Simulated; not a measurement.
# La3Mg3Tl3, r2SCAN: a self-consistent calculation at fixed positions

Program: an electronic-structure code (development build), plane waves with its own PAW datasets. The cell is disordered. It was generated, and needn't be a real material.

## Input

Lengths are in Å, energies in eV and positions fractional. Keys for the starting density, mixing and convergence are left out.

```yaml
crystal:
  lattice:
    - [6.316822, -0.401262, -0.602061]
    - [-0.027996, 6.388875, 0.46434]
    - [0.443604, -0.099981, 6.451753]
  atoms:
    - { symbol: La, position: [0.626957, 0.534701, 0.50602] }
    - { symbol: La, position: [0.491683, 0.736204, 0.989837] }
    - { symbol: La, position: [0.316728, 0.045585, 0.469281] }
    - { symbol: Mg, position: [0.628337, 0.237593, 0.116117] }
    - { symbol: Mg, position: [0.119136, 0.426202, 0.212021] }
    - { symbol: Mg, position: [0.038603, 0.721528, 0.759805] }
    - { symbol: Tl, position: [0.958412, 0.285713, 0.830086] }
    - { symbol: Tl, position: [0.814878, 0.014587, 0.516773] }
    - { symbol: Tl, position: [0.96588, 0.828483, 0.166746] }
kpoints:
  mp_grid: { grid: [3, 3, 3], shift: [0.0, 0.5, 0.5] }
magnetization:
  spin_polarized: false
scf:
  occupations: { method: fermi_dirac }
  lower_state_search: "off"
hamiltonian:
  pseudopotentials: { kind: paw }
  xc: r2scan
basis:
  ecutwfc: 500
```

## Result

- Free energy: -58948.1227 eV per cell, -6549.7914 eV per atom (its zero depends on the PAW datasets)
- Energy extrapolated to zero smearing: -58947.9996 eV per cell
- Valence electrons: 102
- k-points at the start of the run: 14
- Spin: not polarised

Electrons near each atom are the smooth valence density's integral over a sphere (radii in Å: La 1.40, Mg 1.40, Tl 1.40). The spheres may overlap, only waves up to 11 Å⁻¹ are summed, and the values aren't ionic charges.

| Atom | Electrons |
|---|---|
| La 1 | 8.25 |
| La 2 | 8.23 |
| La 3 | 8.26 |
| Mg 4 | 8.93 |
| Mg 5 | 8.90 |
| Mg 6 | 9.02 |
| Tl 7 | 11.41 |
| Tl 8 | 11.54 |
| Tl 9 | 11.47 |

Long-wave Fourier components of the smooth valence density, as its integral over the cell times exp(-iG·r), in electrons:

| h k l | d, Å | Re | Im |
|---|---|---|---|
| 0 0 1 | 6.456 | 0.92 | -5.34 |
| 0 1 0 | 6.378 | 4.06 | 1.73 |
| 1 0 0 | 6.339 | 17.3 | 11.5 |
| 1 -1 0 | 4.670 | -2.93 | 1.74 |
| 0 1 1 | 4.667 | -12.6 | 0.08 |
| 1 0 -1 | 4.572 | 5.98 | -9.18 |
| 1 0 1 | 4.476 | 1.59 | 3.66 |
| 0 1 -1 | 4.418 | -7.43 | 1.89 |
| 1 1 0 | 4.341 | 5.73 | 7.77 |
| 1 -1 -1 | 3.888 | -7.06 | 8.34 |
| 1 -1 1 | 3.687 | -14.0 | -0.82 |
| 1 1 1 | 3.641 | 12.2 | 4.88 |
| 1 1 -1 | 3.565 | -10.6 | -2.53 |
| 0 0 2 | 3.228 | -0.48 | -9.59 |

This state isn't known to be the ground state.
